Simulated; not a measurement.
# Hg10Pd4, r2SCAN: a self-consistent calculation at fixed positions

Program: an electronic-structure code (development build), plane waves with its own PAW datasets. The cell matches entry 1523591 of the Crystallography Open Database, at 0.999 times its volume per atom.

## Input

Lengths are in Å, energies in eV and positions fractional. Keys for the starting density, mixing and convergence are left out.

```yaml
crystal:
  lattice:
    - [9.45861286, 0.0, 0.0]
    - [0.0, 9.45861286, 0.0]
    - [0.0, 0.0, 3.0295948]
  atoms:
    - { symbol: Hg, position: [0.04, 0.22, 0.0] }
    - { symbol: Hg, position: [0.78, 0.04, 0.0] }
    - { symbol: Hg, position: [0.96, 0.78, 0.0] }
    - { symbol: Hg, position: [0.22, 0.96, 0.0] }
    - { symbol: Hg, position: [0.54, 0.28, 0.0] }
    - { symbol: Hg, position: [0.28, 0.46, 0.0] }
    - { symbol: Hg, position: [0.46, 0.72, 0.0] }
    - { symbol: Hg, position: [0.72, 0.54, 0.0] }
    - { symbol: Pd, position: [0.21, 0.71, 0.5] }
    - { symbol: Pd, position: [0.29, 0.21, 0.5] }
    - { symbol: Pd, position: [0.79, 0.29, 0.5] }
    - { symbol: Pd, position: [0.71, 0.79, 0.5] }
    - { symbol: Hg, position: [0.0, 0.5, 0.0] }
    - { symbol: Hg, position: [0.5, 0.0, 0.0] }
kpoints:
  mp_grid: { grid: [2, 2, 6], shift: [0.5, 0.5, 0.5] }
magnetization:
  spin_polarized: false
scf:
  occupations: { method: gaussian, width: 0.0205 }
  lower_state_search: "off"
hamiltonian:
  pseudopotentials: { kind: paw }
  xc: r2scan
basis:
  ecutwfc: 500
```

## Result

- Free energy: -166221.2313 eV per cell, -11872.9451 eV per atom (its zero depends on the PAW datasets)
- Energy extrapolated to zero smearing: -166221.2303 eV per cell
- Valence electrons: 272
- k-points at the start of the run: 3
- Spin: not polarised

Electrons near each atom are the smooth valence density's integral over a sphere (radii in Å: Hg 1.40, Pd 1.40). The spheres may overlap, only waves up to 11 Å⁻¹ are summed, and the values aren't ionic charges.

| Atom | Electrons |
|---|---|
| Hg 1 | 18.71 |
| Hg 2 | 18.71 |
| Hg 3 | 18.71 |
| Hg 4 | 18.71 |
| Hg 5 | 18.71 |
| Hg 6 | 18.71 |
| Hg 7 | 18.71 |
| Hg 8 | 18.71 |
| Pd 9 | 17.29 |
| Pd 10 | 17.29 |
| Pd 11 | 17.29 |
| Pd 12 | 17.29 |
| Hg 13 | 18.80 |
| Hg 14 | 18.80 |

Long-wave Fourier components of the smooth valence density, as its integral over the cell times exp(-iG·r), in electrons:

| h k l | d, Å | Re | Im |
|---|---|---|---|
| 1 1 0 | 6.688 | -13.8 | 0.00 |
| 1 -1 0 | 6.688 | -13.8 | 0.00 |
| 0 2 0 | 4.729 | -23.5 | 0.00 |
| 2 0 0 | 4.729 | -23.5 | 0.00 |
| 1 2 0 | 4.230 | -3.04 | 0.00 |
| 1 -2 0 | 4.230 | 3.04 | 0.00 |
| 2 1 0 | 4.230 | 3.04 | 0.00 |
| 2 -1 0 | 4.230 | -3.04 | 0.00 |
| 2 2 0 | 3.344 | -22.5 | 0.00 |
| 2 -2 0 | 3.344 | -22.5 | 0.00 |
| 0 0 1 | 3.030 | 78.9 | 0.00 |
| 1 3 0 | 2.991 | -36.1 | 0.00 |
| 1 -3 0 | 2.991 | -36.1 | 0.00 |
| 3 1 0 | 2.991 | -36.1 | 0.00 |

This state isn't known to be the ground state.
